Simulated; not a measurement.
# Au4Se8Na4, a composed functional: a self-consistent calculation at fixed positions

Program: an electronic-structure code (development build), plane waves with its own PAW datasets. The cell matches entry 1510244 of the Crystallography Open Database, at 0.983 times its volume per atom.

## Input

Lengths are in Å, energies in eV and positions fractional. Keys for the starting density, mixing and convergence are left out.

```yaml
crystal:
  lattice:
    - [6.951086, 0.0, 0.0]
    - [0.0, 8.326189, 0.0]
    - [-1.756275, 0.0, 6.450808]
  atoms:
    - { symbol: Au, position: [0.2176, 0.6311, 0.0087] }
    - { symbol: Au, position: [0.7824, 0.1311, 0.4913] }
    - { symbol: Au, position: [0.7824, 0.3689, 0.9913] }
    - { symbol: Au, position: [0.2176, 0.8689, 0.5087] }
    - { symbol: Se, position: [0.4157, 0.8314, 0.2506] }
    - { symbol: Se, position: [0.5843, 0.3314, 0.2494] }
    - { symbol: Se, position: [0.5843, 0.1686, 0.7494] }
    - { symbol: Se, position: [0.4157, 0.6686, 0.7506] }
    - { symbol: Na, position: [0.275, 0.366, 0.488] }
    - { symbol: Na, position: [0.725, 0.866, 0.012] }
    - { symbol: Na, position: [0.725, 0.634, 0.512] }
    - { symbol: Na, position: [0.275, 0.134, 0.988] }
    - { symbol: Se, position: [0.9795, 0.5764, 0.2122] }
    - { symbol: Se, position: [0.0205, 0.0764, 0.2878] }
    - { symbol: Se, position: [0.0205, 0.4236, 0.7878] }
    - { symbol: Se, position: [0.9795, 0.9236, 0.7122] }
kpoints:
  mp_grid: { grid: [3, 2, 3], shift: [0.5, 0.0, 0.5] }
magnetization:
  spin_polarized: false
scf:
  occupations: { method: fermi_dirac, width: 0.1323 }
  lower_state_search: "off"
hamiltonian:
  pseudopotentials: { kind: paw }
  xc:
    exchange: { pbe: { weight: 1.0, kappa: 0.637, mu: 0.1712 } }
    correlation: { pbe: { weight: 1.0, beta: 0.0397 } }
basis:
  ecutwfc: 420
```

## Result

- Free energy: -101895.0537 eV per cell, -6368.4409 eV per atom (its zero depends on the PAW datasets)
- Energy extrapolated to zero smearing: -101895.0376 eV per cell
- Valence electrons: 240
- k-points at the start of the run: 10
- Spin: not polarised

Electrons near each atom are the smooth valence density's integral over a sphere (radii in Å: Au 1.40, Se 1.40, Na 1.40). The spheres may overlap, only waves up to 11 Å⁻¹ are summed, and the values aren't ionic charges.

| Atom | Electrons |
|---|---|
| Au 1 | 18.01 |
| Au 2 | 18.01 |
| Au 3 | 18.01 |
| Au 4 | 18.01 |
| Se 5 | 15.10 |
| Se 6 | 15.10 |
| Se 7 | 15.10 |
| Se 8 | 15.10 |
| Na 9 | 8.27 |
| Na 10 | 8.27 |
| Na 11 | 8.27 |
| Na 12 | 8.27 |
| Se 13 | 15.12 |
| Se 14 | 15.12 |
| Se 15 | 15.12 |
| Se 16 | 15.12 |

Long-wave Fourier components of the smooth valence density, as the integral over the cell of the density times exp(-iG·r), in electrons:

| h k l | d, Å | Re | Im |
|---|---|---|---|
| 1 0 0 | 6.707 | 16.1 | 0.00 |
| 1 1 0 | 5.223 | 43.8 | 0.00 |
| 1 -1 0 | 5.223 | -43.8 | 0.00 |
| 0 1 1 | 5.099 | -33.7 | 0.00 |
| 0 1 -1 | 5.099 | -33.7 | 0.00 |
| 1 1 -1 | 4.539 | -7.00 | 0.00 |
| 1 -1 -1 | 4.539 | -7.00 | 0.00 |
| 0 2 0 | 4.163 | -5.09 | 0.00 |
| 1 1 1 | 3.705 | -34.5 | 0.00 |
| 1 -1 1 | 3.705 | -34.5 | 0.00 |
| 1 2 0 | 3.537 | 48.4 | 0.00 |
| 1 -2 0 | 3.537 | 48.4 | 0.00 |
| 0 2 1 | 3.498 | 2.02 | 0.00 |
| 0 2 -1 | 3.498 | -2.02 | 0.00 |

This state isn't known to be the ground state.
